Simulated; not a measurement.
# Nd2Mg4, PBE: a self-consistent calculation at fixed positions

Program: an electronic-structure code (development build), plane waves with its own PAW datasets. The cell matches entry 1537775 of the Crystallography Open Database, at 1.009 times its volume per atom.

## Input

Lengths are in Å, energies in eV and positions fractional. Keys for the starting density, mixing and convergence are left out.

```yaml
crystal:
  lattice:
    - [0.0, 4.34814494, 4.34814494]
    - [4.34814494, 0.0, 4.34814494]
    - [4.34814494, 4.34814494, 0.0]
  atoms:
    - { symbol: Nd, position: [0.0, 0.0, 0.0], spin: 3.0 }
    - { symbol: Nd, position: [0.25, 0.25, 0.25], spin: 3.0 }
    - { symbol: Mg, position: [0.625, 0.625, 0.625] }
    - { symbol: Mg, position: [0.125, 0.625, 0.625] }
    - { symbol: Mg, position: [0.625, 0.625, 0.125] }
    - { symbol: Mg, position: [0.625, 0.125, 0.625] }
kpoints:
  mp_grid: { grid: [4, 4, 4], shift: [0.0, 0.0, 0.0] }
magnetization:
  spin_polarized: true
scf:
  occupations: { method: fermi_dirac, width: 0.0226 }
hamiltonian:
  pseudopotentials: { kind: paw }
  xc: pbe
basis:
  ecutwfc: 420
```

## Result

- Free energy: -22357.6548 eV per cell, -3726.2758 eV per atom (its zero depends on the PAW datasets)
- Energy extrapolated to zero smearing: -22357.6430 eV per cell
- Valence electrons: 68
- k-points at the start of the run: 36 (the crystal's symmetry wasn't imposed)
- Spin: collinear
- Total spin moment of the cell: about 8.2 μB

Electrons near each atom are the smooth valence density's integral over a sphere (radii in Å: Nd 1.40, Mg 1.40). The spheres may overlap, only waves up to 11 Å⁻¹ are summed, and the values aren't ionic charges. The spin moments are the program's own, from other spheres that don't overlap.

| Atom | Electrons | Spin moment, μB |
|---|---|---|
| Nd 1 | 11.53 | 3.66 |
| Nd 2 | 11.53 | 3.66 |
| Mg 3 | 8.93 | 0.04 |
| Mg 4 | 8.93 | 0.04 |
| Mg 5 | 8.93 | 0.04 |
| Mg 6 | 8.93 | 0.04 |

Long-wave Fourier components of the smooth valence density, as its integral over the cell times exp(-iG·r), in electrons:

| h k l | d, Å | Re | Im |
|---|---|---|---|
| 0 0 1 | 5.021 | -1.85 | 1.85 |
| 0 1 0 | 5.021 | -1.85 | 1.85 |
| 1 0 0 | 5.021 | -1.85 | 1.85 |
| 1 1 1 | 5.021 | -1.85 | -1.85 |
| 1 2 1 | 3.075 | 13.5 | 0.00 |
| 2 1 1 | 3.075 | 13.5 | 0.00 |
| 0 1 -1 | 3.075 | 13.5 | 0.00 |
| 1 0 -1 | 3.075 | 13.5 | 0.00 |
| 1 1 2 | 3.075 | 13.5 | 0.00 |
| 1 -1 0 | 3.075 | 13.5 | 0.00 |
| 0 1 2 | 2.622 | 14.9 | 14.9 |
| 0 2 1 | 2.622 | 14.9 | 14.9 |
| 1 0 2 | 2.622 | 14.9 | 14.9 |
| 1 1 -1 | 2.622 | 14.9 | -14.9 |

This state isn't known to be the ground state. An open f shell has many self-consistent states, and a run often ends in a higher one.
